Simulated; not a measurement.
# Cs2InAgCl6, PBE0: a self-consistent calculation at fixed positions

Program: an electronic-structure code (development build), plane waves with its own PAW datasets. The cell is strained, with displaced atoms. It was generated, and needn't be a real material.

## Input

Lengths are in Å, energies in eV and positions fractional. Keys for the starting density, mixing and convergence are left out.

```yaml
crystal:
  lattice:
    - [0.032871, 5.280435, 5.087613]
    - [5.473163, -0.332851, 5.453335]
    - [5.046144, 5.219138, 0.094168]
  atoms:
    - { symbol: Cs, position: [0.248719, 0.219482, 0.245944] }
    - { symbol: Cs, position: [0.773194, 0.746837, 0.743583] }
    - { symbol: In, position: [0.020787, 0.016796, 0.97432] }
    - { symbol: Ag, position: [0.507378, 0.503348, 0.470071] }
    - { symbol: Cl, position: [0.734547, 0.232289, 0.251617] }
    - { symbol: Cl, position: [0.23066, 0.776086, 0.23683] }
    - { symbol: Cl, position: [0.234041, 0.779532, 0.74405] }
    - { symbol: Cl, position: [0.799761, 0.224747, 0.736247] }
    - { symbol: Cl, position: [0.247685, 0.256069, 0.736928] }
    - { symbol: Cl, position: [0.772047, 0.753164, 0.212451] }
kpoints:
  mp_grid: { grid: [2, 2, 2], shift: [0, 0, 0] }
magnetization:
  spin_polarized: false
scf:
  occupations: { method: fermi_dirac }
hamiltonian:
  pseudopotentials: { kind: paw }
  xc: pbe0
basis:
  ecutwfc: 420
```

## Result

The hybrid ran on the mesh above. Its free energy and density were then corrected to a 3×3×3 mesh, by adding the change that a PBE run showed between the two meshes.

- Free energy: -31040.2077 eV per cell, -3104.0208 eV per atom (its zero depends on the PAW datasets)
- Valence electrons: 92
- k-points at the start of the run: 8
- Spin: not polarised

Electrons near each atom are the smooth valence density's integral over a sphere (radii in Å: Cs 1.40, In 1.40, Ag 1.40, Cl 1.28). The spheres may overlap, only waves up to 11 Å⁻¹ are summed, and the values aren't ionic charges.

| Atom | Electrons |
|---|---|
| Cs 1 | 6.69 |
| Cs 2 | 6.69 |
| In 3 | 11.34 |
| Ag 4 | 17.85 |
| Cl 5 | 6.25 |
| Cl 6 | 6.24 |
| Cl 7 | 6.26 |
| Cl 8 | 6.25 |
| Cl 9 | 6.27 |
| Cl 10 | 6.23 |

Long-wave Fourier components of the smooth valence density, as its integral over the cell times exp(-iG·r), in electrons:

| h k l | d, Å | Re | Im |
|---|---|---|---|
| 0 1 0 | 6.545 | -1.24 | -0.70 |
| 1 1 1 | 6.031 | -5.97 | -2.80 |
| 1 0 0 | 5.963 | -1.60 | -0.93 |
| 0 0 1 | 5.874 | -5.37 | -1.32 |
| 1 0 1 | 5.401 | 26.1 | 5.63 |
| 0 1 1 | 5.218 | 25.6 | 4.30 |
| 1 1 0 | 5.204 | 25.6 | -3.35 |
| 1 -1 0 | 3.893 | 23.8 | -2.93 |
| 1 2 1 | 3.852 | 22.6 | 0.53 |
| 0 1 -1 | 3.837 | 22.4 | -2.67 |
| 2 1 1 | 3.664 | 22.0 | 1.72 |
| 1 1 2 | 3.627 | 21.1 | 6.49 |
| 1 0 -1 | 3.538 | 20.9 | -6.90 |
| 1 -1 1 | 3.375 | -7.24 | -0.85 |

This state isn't known to be the ground state.
